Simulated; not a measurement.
# As2Li2O6, BLYP: a self-consistent calculation at fixed positions

Program: an electronic-structure code (development build), plane waves with its own PAW datasets. The cell is strained, with displaced atoms. It was generated, and needn't be a real material.

## Input

Lengths are in Å, energies in eV and positions fractional. Keys for the starting density, mixing and convergence are left out.

```yaml
crystal:
  lattice:
    - [2.440836, 4.412727, -0.010152]
    - [-2.340832, 4.35499, 0.038462]
    - [-0.081227, -2.90647, 4.917318]
  atoms:
    - { symbol: As, position: [0.37182, 0.288944, 0.025488] }
    - { symbol: As, position: [0.674065, 0.645566, 0.980812] }
    - { symbol: Li, position: [0.149006, 0.112765, 0.408155] }
    - { symbol: Li, position: [0.878127, 0.860541, 0.581269] }
    - { symbol: O, position: [0.30411, 0.55282, 0.800375] }
    - { symbol: O, position: [0.978216, 0.25604, 0.780732] }
    - { symbol: O, position: [0.580718, 0.914177, 0.768274] }
    - { symbol: O, position: [0.716625, 0.381996, 0.2049] }
    - { symbol: O, position: [0.039012, 0.717938, 0.212247] }
    - { symbol: O, position: [0.488484, 0.055864, 0.224228] }
kpoints:
  mp_grid: { grid: [5, 5, 4], shift: [0.0, 0.5, 0.0] }
magnetization:
  spin_polarized: false
scf:
  occupations: { method: methfessel_paxton, width: 0.0193 }
  lower_state_search: "off"
hamiltonian:
  pseudopotentials: { kind: paw }
  xc: blyp
basis:
  ecutwfc: 420
```

## Result

- Free energy: -13558.3134 eV per cell, -1355.8313 eV per atom (its zero depends on the PAW datasets)
- Energy extrapolated to zero smearing: -13558.3134 eV per cell
- Valence electrons: 72
- k-points at the start of the run: 51
- Spin: not polarised

Electrons near each atom are the smooth valence density's integral over a sphere (radii in Å: As 1.40, Li 1.40, O 0.95). The spheres may overlap, only waves up to 11 Å⁻¹ are summed, and the values aren't ionic charges.

| Atom | Electrons |
|---|---|
| As 1 | 16.09 |
| As 2 | 15.33 |
| Li 3 | 3.08 |
| Li 4 | 3.14 |
| O 5 | 5.69 |
| O 6 | 5.71 |
| O 7 | 5.72 |
| O 8 | 5.77 |
| O 9 | 5.72 |
| O 10 | 5.91 |

Long-wave Fourier components of the smooth valence density, as the integral over the cell of the density times exp(-iG·r), in electrons:

| h k l | d, Å | Re | Im |
|---|---|---|---|
| 0 0 1 | 4.926 | 27.4 | -0.54 |
| 1 1 -1 | 4.194 | -15.2 | 0.65 |
| 1 0 0 | 4.059 | -12.6 | 3.46 |
| 0 1 0 | 4.022 | -7.34 | -2.77 |
| 1 1 0 | 3.781 | -12.7 | 1.63 |
| 1 0 -1 | 3.700 | -15.3 | 1.19 |
| 0 1 -1 | 3.591 | -9.38 | -1.24 |
| 1 1 -2 | 2.815 | -14.6 | -2.69 |
| 0 1 1 | 2.790 | -14.4 | -2.96 |
| 1 0 1 | 2.765 | -12.1 | 2.37 |
| 2 1 -1 | 2.520 | 8.14 | -1.66 |
| 1 2 -1 | 2.467 | 9.40 | 3.70 |
| 0 0 2 | 2.463 | -2.66 | -1.01 |
| 1 1 1 | 2.458 | -3.25 | -0.32 |

This state isn't known to be the ground state.
